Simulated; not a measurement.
# Ni4Sr2Sb4, r2SCAN: a self-consistent calculation at fixed positions

Program: an electronic-structure code (development build), plane waves with its own PAW datasets. The cell is a slab in vacuum. It was generated, and needn't be a real material.

## Input

Lengths are in Å, energies in eV and positions fractional. Keys for the starting density, mixing and convergence are left out.

```yaml
crystal:
  lattice:
    - [5.947544, 0.0, 0.0]
    - [1.604914, -4.17054, 0.0]
    - [0.0, 0.0, 23.83745636]
  atoms:
    - { symbol: Ni, position: [0.402247, 0.817064, 0.36662167] }
    - { symbol: Ni, position: [0.112811, 0.915222, 0.54597334] }
    - { symbol: Ni, position: [0.311188, 0.367132, 0.4566251] }
    - { symbol: Ni, position: [0.982713, 0.603195, 0.62296015] }
    - { symbol: Sr, position: [0.863572, 0.996334, 0.40927544] }
    - { symbol: Sr, position: [0.486773, 0.223761, 0.5959033] }
    - { symbol: Sb, position: [0.226946, 0.39343, 0.35658167] }
    - { symbol: Sb, position: [0.922797, 0.52492, 0.5197217] }
    - { symbol: Sb, position: [0.492467, 0.769247, 0.4943897] }
    - { symbol: Sb, position: [0.205882, 0.936056, 0.64341833] }
kpoints:
  mp_grid: { grid: [3, 4, 1], shift: [0.5, 0.5, 0.0] }
magnetization:
  spin_polarized: false
scf:
  occupations: { method: fermi_dirac }
  lower_state_search: "off"
hamiltonian:
  pseudopotentials: { kind: paw }
  xc: r2scan
efield:
  axis: 3
  dipole_correction: true
basis:
  ecutwfc: 500
```

## Result

- Free energy: -56487.5697 eV per cell, -5648.7570 eV per atom (its zero depends on the PAW datasets)
- Energy extrapolated to zero smearing: -56487.4447 eV per cell
- Valence electrons: 152
- k-points at the start of the run: 6
- Spin: not polarised

Electrons near each atom are the smooth valence density's integral over a sphere (radii in Å: Ni 1.38, Sr 1.40, Sb 1.40). The spheres may overlap, only waves up to 11 Å⁻¹ are summed, and the values aren't ionic charges.

| Atom | Electrons |
|---|---|
| Ni 1 | 17.48 |
| Ni 2 | 17.92 |
| Ni 3 | 17.69 |
| Ni 4 | 17.61 |
| Sr 5 | 8.04 |
| Sr 6 | 8.18 |
| Sb 7 | 13.31 |
| Sb 8 | 13.46 |
| Sb 9 | 13.43 |
| Sb 10 | 13.35 |

Long-wave Fourier components of the smooth valence density, as the integral over the cell of the density times exp(-iG·r), in electrons:

| h k l | d, Å | Re | Im |
|---|---|---|---|
| 0 0 1 | 23.837 | -124 | 1.04 |
| 0 0 2 | 11.919 | 57.4 | -3.35 |
| 0 0 3 | 7.946 | 4.37 | 6.50 |
| 0 0 4 | 5.959 | -28.3 | -8.42 |
| 1 0 0 | 5.551 | 10.5 | -48.2 |
| 1 0 1 | 5.406 | -15.4 | 58.6 |
| 1 0 -1 | 5.406 | -1.52 | 13.0 |
| 1 0 2 | 5.032 | 12.7 | -41.4 |
| 1 0 -2 | 5.032 | -5.88 | 24.9 |
| 0 0 5 | 4.768 | 11.8 | 7.20 |
| 1 0 3 | 4.550 | -4.07 | 13.2 |
| 1 0 -3 | 4.550 | 7.97 | -41.4 |
| 0 1 0 | 4.170 | -3.80 | 24.0 |
| 1 1 0 | 4.120 | -11.8 | -0.68 |

This state isn't known to be the ground state. Spin polarisation was switched off, and a magnetic state may lie much lower.
